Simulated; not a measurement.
# ReBa2O6Ca, r2SCAN: a self-consistent calculation at fixed positions

Program: an electronic-structure code (development build), plane waves with its own PAW datasets. The cell matches entry 1529018 of the Crystallography Open Database, at 0.989 times its volume per atom.

## Input

Lengths are in Å, energies in eV and positions fractional. Keys for the starting density, mixing and convergence are left out.

```yaml
crystal:
  lattice:
    - [-2.9368307, 2.9368307, 4.17156377]
    - [2.9368307, -2.9368307, 4.17156377]
    - [2.9368307, 2.9368307, -4.17156377]
  atoms:
    - { symbol: Re, position: [0.0, 0.0, 0.0] }
    - { symbol: Ba, position: [0.75, 0.25, 0.5] }
    - { symbol: Ba, position: [0.25, 0.75, 0.5] }
    - { symbol: O, position: [0.257, 0.212, 0.469] }
    - { symbol: O, position: [0.212, 0.743, 0.955] }
    - { symbol: O, position: [0.743, 0.788, 0.531] }
    - { symbol: O, position: [0.788, 0.257, 0.045] }
    - { symbol: O, position: [0.231, 0.231, 0.0] }
    - { symbol: O, position: [0.769, 0.769, 0.0] }
    - { symbol: Ca, position: [0.5, 0.5, 0.0] }
kpoints:
  mp_grid: { grid: [4, 4, 4], shift: [0.0, 0.0, 0.0] }
magnetization:
  spin_polarized: false
scf:
  occupations: { method: fermi_dirac }
  lower_state_search: "off"
hamiltonian:
  pseudopotentials: { kind: paw }
  xc: r2scan
basis:
  ecutwfc: 500
```

## Result

- Free energy: -28054.9235 eV per cell, -2805.4923 eV per atom (its zero depends on the PAW datasets)
- Energy extrapolated to zero smearing: -28054.8488 eV per cell
- Valence electrons: 81
- k-points at the start of the run: 14
- Spin: not polarised

Electrons near each atom are the smooth valence density's integral over a sphere (radii in Å: Re 1.40, Ba 1.40, O 0.95, Ca 1.40). The spheres may overlap, only waves up to 11 Å⁻¹ are summed, and the values aren't ionic charges.

| Atom | Electrons |
|---|---|
| Re 1 | 14.42 |
| Ba 2 | 7.36 |
| Ba 3 | 7.36 |
| O 4 | 5.74 |
| O 5 | 5.74 |
| O 6 | 5.74 |
| O 7 | 5.74 |
| O 8 | 5.75 |
| O 9 | 5.75 |
| Ca 10 | 8.93 |

Long-wave Fourier components of the smooth valence density, as the integral over the cell of the density times exp(-iG·r), in electrons:

| h k l | d, Å | Re | Im |
|---|---|---|---|
| 0 1 0 | 4.803 | 7.03 | 0.00 |
| 0 1 -1 | 4.803 | 7.03 | 0.00 |
| 1 0 0 | 4.803 | 7.03 | 0.00 |
| 1 0 -1 | 4.803 | 7.03 | 0.00 |
| 1 1 -1 | 4.172 | 17.5 | 0.00 |
| 0 0 1 | 4.153 | 16.9 | 0.00 |
| 1 -1 0 | 4.153 | 16.9 | 0.00 |
| 0 2 -1 | 2.943 | 11.1 | 0.00 |
| 1 1 0 | 2.943 | 11.1 | 0.00 |
| 1 1 -2 | 2.943 | 11.1 | 0.00 |
| 2 0 -1 | 2.943 | 11.1 | 0.00 |
| 1 -1 1 | 2.937 | 12.0 | 0.00 |
| 1 -1 -1 | 2.937 | 12.0 | 0.00 |
| 1 2 -2 | 2.514 | 0.41 | 0.00 |

This state isn't known to be the ground state.
